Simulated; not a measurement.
# O6HfNa2H6, PBE: a self-consistent calculation at fixed positions

Program: an electronic-structure code (development build), plane waves with its own PAW datasets. The cell is strained, with displaced atoms. It was generated, and needn't be a real material.

## Input

Lengths are in Å, energies in eV and positions fractional. Keys for the starting density, mixing and convergence are left out.

```yaml
crystal:
  lattice:
    - [2.960263, 1.686099, 4.652107]
    - [-2.956373, 1.724582, 4.635563]
    - [0.035272, -3.486737, 4.671661]
  atoms:
    - { symbol: O, position: [0.589861, 0.86736, 0.292727] }
    - { symbol: O, position: [0.288957, 0.588706, 0.866821] }
    - { symbol: O, position: [0.863861, 0.293878, 0.586125] }
    - { symbol: O, position: [0.412274, 0.129736, 0.705082] }
    - { symbol: O, position: [0.708593, 0.416927, 0.134558] }
    - { symbol: O, position: [0.133969, 0.71464, 0.407388] }
    - { symbol: Hf, position: [0.501431, 0.502372, 0.49924] }
    - { symbol: Na, position: [0.831926, 0.83299, 0.82848] }
    - { symbol: Na, position: [0.171691, 0.165165, 0.171901] }
    - { symbol: H, position: [0.647951, 0.940183, 0.362474] }
    - { symbol: H, position: [0.365581, 0.640037, 0.937014] }
    - { symbol: H, position: [0.939599, 0.36514, 0.643574] }
    - { symbol: H, position: [0.347369, 0.062346, 0.636542] }
    - { symbol: H, position: [0.628035, 0.351452, 0.063448] }
    - { symbol: H, position: [0.059944, 0.625915, 0.3637] }
kpoints:
  mp_grid: { grid: [4, 4, 4], shift: [0.5, 0.0, 0.5] }
magnetization:
  spin_polarized: false
scf:
  occupations: { method: fermi_dirac }
  lower_state_search: "off"
hamiltonian:
  pseudopotentials: { kind: paw }
  xc: pbe
basis:
  ecutwfc: 420
```

## Result

- Free energy: -22203.4196 eV per cell, -1480.2280 eV per atom (its zero depends on the PAW datasets)
- Energy extrapolated to zero smearing: -22203.4196 eV per cell
- Valence electrons: 86
- k-points at the start of the run: 32
- Spin: not polarised

Electrons near each atom are the smooth valence density's integral over a sphere (radii in Å: O 0.95, Hf 1.40, Na 1.40, H 0.66). The spheres may overlap, only waves up to 11 Å⁻¹ are summed, and the values aren't ionic charges.

| Atom | Electrons |
|---|---|
| O 1 | 5.93 |
| O 2 | 5.94 |
| O 3 | 5.92 |
| O 4 | 5.91 |
| O 5 | 5.86 |
| O 6 | 5.89 |
| Hf 7 | 24.49 |
| Na 8 | 8.38 |
| Na 9 | 8.38 |
| H 10 | 1.14 |
| H 11 | 1.17 |
| H 12 | 1.09 |
| H 13 | 1.15 |
| H 14 | 0.95 |
| H 15 | 1.05 |

Long-wave Fourier components of the smooth valence density, as its integral over the cell times exp(-iG·r), in electrons:

| h k l | d, Å | Re | Im |
|---|---|---|---|
| 0 0 1 | 4.883 | -19.8 | -0.33 |
| 0 1 0 | 4.831 | -18.9 | 0.63 |
| 1 0 0 | 4.799 | -19.3 | 0.15 |
| 1 1 1 | 4.653 | -33.5 | 0.58 |
| 1 0 1 | 4.174 | 15.7 | -0.23 |
| 1 1 0 | 4.144 | 15.8 | -0.61 |
| 0 1 1 | 4.125 | 15.4 | 0.00 |
| 0 1 -1 | 3.004 | 16.7 | -0.09 |
| 1 0 -1 | 2.971 | 17.1 | -0.46 |
| 1 -1 0 | 2.958 | 16.9 | -0.39 |
| 1 1 2 | 2.911 | 7.96 | 0.03 |
| 2 1 1 | 2.881 | 7.64 | -0.54 |
| 1 2 1 | 2.879 | 8.34 | -0.86 |
| 1 1 -1 | 2.547 | -3.79 | 0.66 |

This state isn't known to be the ground state.
